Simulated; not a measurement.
# Bi2K2F12, r2SCAN: a self-consistent calculation at fixed positions

Program: an electronic-structure code (development build), plane waves with its own PAW datasets. The cell is disordered. It was generated, and needn't be a real material.

## Input

Lengths are in Å, energies in eV and positions fractional. Keys for the starting density, mixing and convergence are left out.

```yaml
crystal:
  lattice:
    - [7.94062, 0.853758, 0.075453]
    - [0.822717, 6.654588, -1.330918]
    - [-0.027513, -0.058326, 5.837692]
  atoms:
    - { symbol: Bi, position: [0.004604, 0.063139, 0.16811] }
    - { symbol: Bi, position: [0.611067, 0.369051, 0.303867] }
    - { symbol: K, position: [0.154732, 0.492824, 0.552194] }
    - { symbol: K, position: [0.489026, 0.935438, 0.55087] }
    - { symbol: F, position: [0.976607, 0.404188, 0.996627] }
    - { symbol: F, position: [0.251519, 0.736744, 0.209034] }
    - { symbol: F, position: [0.843905, 0.762842, 0.288712] }
    - { symbol: F, position: [0.825147, 0.390996, 0.723977] }
    - { symbol: F, position: [0.820316, 0.685706, 0.858195] }
    - { symbol: F, position: [0.097447, 0.126331, 0.750851] }
    - { symbol: F, position: [0.648721, 0.975992, 0.085024] }
    - { symbol: F, position: [0.941353, 0.930667, 0.725036] }
    - { symbol: F, position: [0.803029, 0.119045, 0.546933] }
    - { symbol: F, position: [0.733506, 0.141544, 0.882576] }
    - { symbol: F, position: [0.619577, 0.67971, 0.059265] }
    - { symbol: F, position: [0.275292, 0.820924, 0.911479] }
kpoints:
  mp_grid: { grid: [3, 3, 3], shift: [0.0, 0.0, 0.5] }
magnetization:
  spin_polarized: false
scf:
  occupations: { method: fermi_dirac }
  lower_state_search: "off"
hamiltonian:
  pseudopotentials: { kind: paw }
  xc: r2scan
basis:
  ecutwfc: 500
```

## Result

- Free energy: -37601.2839 eV per cell, -2350.0802 eV per atom (its zero depends on the PAW datasets)
- Energy extrapolated to zero smearing: -37601.0094 eV per cell
- Valence electrons: 132
- k-points at the start of the run: 14
- Spin: not polarised

Electrons near each atom are the smooth valence density's integral over a sphere (radii in Å: Bi 1.40, K 1.40, F 0.96). The spheres may overlap, only waves up to 11 Å⁻¹ are summed, and the values aren't ionic charges.

| Atom | Electrons |
|---|---|
| Bi 1 | 12.17 |
| Bi 2 | 12.35 |
| K 3 | 7.77 |
| K 4 | 7.77 |
| F 5 | 6.53 |
| F 6 | 6.57 |
| F 7 | 6.52 |
| F 8 | 6.45 |
| F 9 | 6.41 |
| F 10 | 6.55 |
| F 11 | 6.52 |
| F 12 | 6.50 |
| F 13 | 6.55 |
| F 14 | 6.54 |
| F 15 | 6.49 |
| F 16 | 6.56 |

Long-wave Fourier components of the smooth valence density, as its integral over the cell times exp(-iG·r), in electrons:

| h k l | d, Å | Re | Im |
|---|---|---|---|
| 1 0 0 | 7.777 | 19.5 | 28.1 |
| 0 1 0 | 6.516 | 15.6 | 2.08 |
| 0 0 1 | 5.707 | 13.1 | -0.75 |
| 1 1 0 | 5.670 | 17.9 | -6.44 |
| 0 1 -1 | 4.827 | -1.71 | 5.50 |
| 1 0 1 | 4.718 | 5.83 | 19.1 |
| 1 -1 0 | 4.514 | -6.22 | 10.1 |
| 1 0 -1 | 4.492 | 5.17 | -8.15 |
| 1 1 -1 | 4.352 | -6.46 | -3.46 |
| 0 1 1 | 3.904 | 10.1 | 14.4 |
| 1 -1 1 | 3.889 | -1.57 | -6.84 |
| 2 0 0 | 3.889 | -6.19 | -7.08 |
| 1 1 1 | 3.757 | 6.98 | -22.0 |
| 2 1 0 | 3.734 | -4.48 | -7.26 |

This state isn't known to be the ground state.
